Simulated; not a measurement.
# Y2Cd2O6, LDA: a self-consistent calculation at fixed positions

Program: an electronic-structure code (development build), plane waves with its own PAW datasets. The cell is a known structure type with other elements put in, at an estimated volume. It was generated, and needn't be a real material.

## Input

Lengths are in Å, energies in eV and positions fractional. Keys for the starting density, mixing and convergence are left out.

```yaml
crystal:
  lattice:
    - [1.900905, 3.292476, 0.0]
    - [-3.80182, 0.0, 0.0]
    - [0.0, 0.0, 11.89054]
  atoms:
    - { symbol: "Y", position: [0.0, 0.0, 0.0] }
    - { symbol: "Y", position: [0.0, 0.0, 0.5] }
    - { symbol: Cd, position: [0.66667, 0.33334, 0.25] }
    - { symbol: Cd, position: [0.33333, 0.66667, 0.75] }
    - { symbol: O, position: [0.0, 0.0, 0.25] }
    - { symbol: O, position: [0.0, 0.0, 0.75] }
    - { symbol: O, position: [0.66667, 0.33334, 0.08707] }
    - { symbol: O, position: [0.33333, 0.66667, 0.58707] }
    - { symbol: O, position: [0.66667, 0.33334, 0.41293] }
    - { symbol: O, position: [0.33334, 0.66667, 0.91293] }
kpoints:
  mp_grid: { grid: [6, 6, 2], shift: [0.0, 0.0, 0.5] }
magnetization:
  spin_polarized: false
scf:
  occupations: { method: gaussian, width: 0.1212 }
  lower_state_search: "off"
hamiltonian:
  pseudopotentials: { kind: paw }
  xc: lda
basis:
  ecutwfc: 420
```

## Result

- Free energy: -27062.6327 eV per cell, -2706.2633 eV per atom (its zero depends on the PAW datasets)
- Energy extrapolated to zero smearing: -27062.6099 eV per cell
- Valence electrons: 98
- k-points at the start of the run: 7
- Spin: not polarised

Electrons near each atom are the smooth valence density's integral over a sphere (radii in Å: Y 1.40, Cd 1.40, O 0.95). The spheres may overlap, only waves up to 11 Å⁻¹ are summed, and the values aren't ionic charges.

| Atom | Electrons |
|---|---|
| Y 1 | 8.73 |
| Y 2 | 8.73 |
| Cd 3 | 19.31 |
| Cd 4 | 19.31 |
| O 5 | 5.52 |
| O 6 | 5.52 |
| O 7 | 5.65 |
| O 8 | 5.65 |
| O 9 | 5.65 |
| O 10 | 5.65 |

Long-wave Fourier components of the smooth valence density, as its integral over the cell times exp(-iG·r), in electrons:

| h k l | d, Å | Re | Im |
|---|---|---|---|
| 0 0 2 | 5.945 | -19.1 | 0.00 |
| 1 0 0 | 3.292 | -2.68 | 0.00 |
| 0 1 0 | 3.292 | -2.68 | 0.00 |
| 1 -1 0 | 3.292 | -2.68 | 0.00 |
| 1 0 1 | 3.173 | 32.5 | 0.00 |
| 1 0 -1 | 3.173 | -32.5 | 0.00 |
| 0 1 1 | 3.173 | -32.5 | 0.00 |
| 0 1 -1 | 3.173 | 32.5 | 0.00 |
| 1 -1 1 | 3.173 | -32.5 | 0.00 |
| 1 -1 -1 | 3.173 | 32.5 | 0.00 |
| 0 0 4 | 2.973 | 35.6 | 0.00 |
| 1 0 2 | 2.880 | 10.2 | 0.00 |
| 1 0 -2 | 2.880 | 10.2 | 0.00 |
| 0 1 2 | 2.880 | 10.2 | 0.00 |

This state isn't known to be the ground state.
